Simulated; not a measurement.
# CeHCl, r2SCAN: a self-consistent calculation at fixed positions

Program: an electronic-structure code (development build), plane waves with its own PAW datasets. The system is an isolated atom, molecule or cluster in a periodic box.

## Input

Lengths are in Å, energies in eV and positions fractional. Keys for the starting density, mixing and convergence are left out.

```yaml
crystal:
  lattice:
    - [13.300269, 0.0, 0.0]
    - [0.0, 13.300269, 0.0]
    - [0.0, 0.0, 13.300269]
  atoms:
    - { symbol: Ce, position: [0.5, 0.5, 0.5] }
    - { symbol: H, position: [0.5, 0.5, 0.659169115] }
    - { symbol: Cl, position: [0.5, 0.5, 0.288417005] }
kpoints:
  mp_grid: { grid: [1, 1, 1], shift: [0.0, 0.0, 0.0] }
magnetization:
  spin_polarized: false
scf:
  occupations: { method: gaussian, width: 0.0606 }
hamiltonian:
  pseudopotentials: { kind: paw }
  xc: r2scan
basis:
  ecutwfc: 500
```

## Result

- Free energy: -7687.9260 eV per cell, -2562.6420 eV per atom (its zero depends on the PAW datasets)
- Energy extrapolated to zero smearing: -7687.8972 eV per cell
- Valence electrons: 20
- k-points at the start of the run: 1 (the crystal's symmetry wasn't imposed)
- Spin: not polarised

Electrons near each atom are the smooth valence density's integral over a sphere (radii in Å: Ce 1.40, H 0.66, Cl 1.28). The spheres may overlap, only waves up to 11 Å⁻¹ are summed, and the values aren't ionic charges.

| Atom | Electrons |
|---|---|
| Ce 1 | 9.23 |
| H 2 | 0.66 |
| Cl 3 | 6.17 |

Long-wave Fourier components of the smooth valence density, as its integral over the cell times exp(-iG·r), in electrons:

| h k l | d, Å | Re | Im |
|---|---|---|---|
| 0 0 1 | 13.300 | -13.0 | -5.86 |
| 0 1 0 | 13.300 | -19.1 | 0.00 |
| 1 0 0 | 13.300 | -19.1 | 0.00 |
| 0 1 1 | 9.405 | 12.4 | 5.61 |
| 0 1 -1 | 9.405 | 12.4 | -5.62 |
| 1 0 1 | 9.405 | 12.4 | 5.62 |
| 1 0 -1 | 9.405 | 12.4 | -5.61 |
| 1 1 0 | 9.405 | 18.2 | 0.00 |
| 1 -1 0 | 9.405 | 18.3 | -0.01 |
| 1 1 1 | 7.679 | -11.8 | -5.37 |
| 1 1 -1 | 7.679 | -11.8 | 5.37 |
| 1 -1 1 | 7.679 | -11.8 | -5.38 |
| 1 -1 -1 | 7.679 | -11.8 | 5.41 |
| 0 0 2 | 6.650 | 2.81 | 1.96 |

This state isn't known to be the ground state.
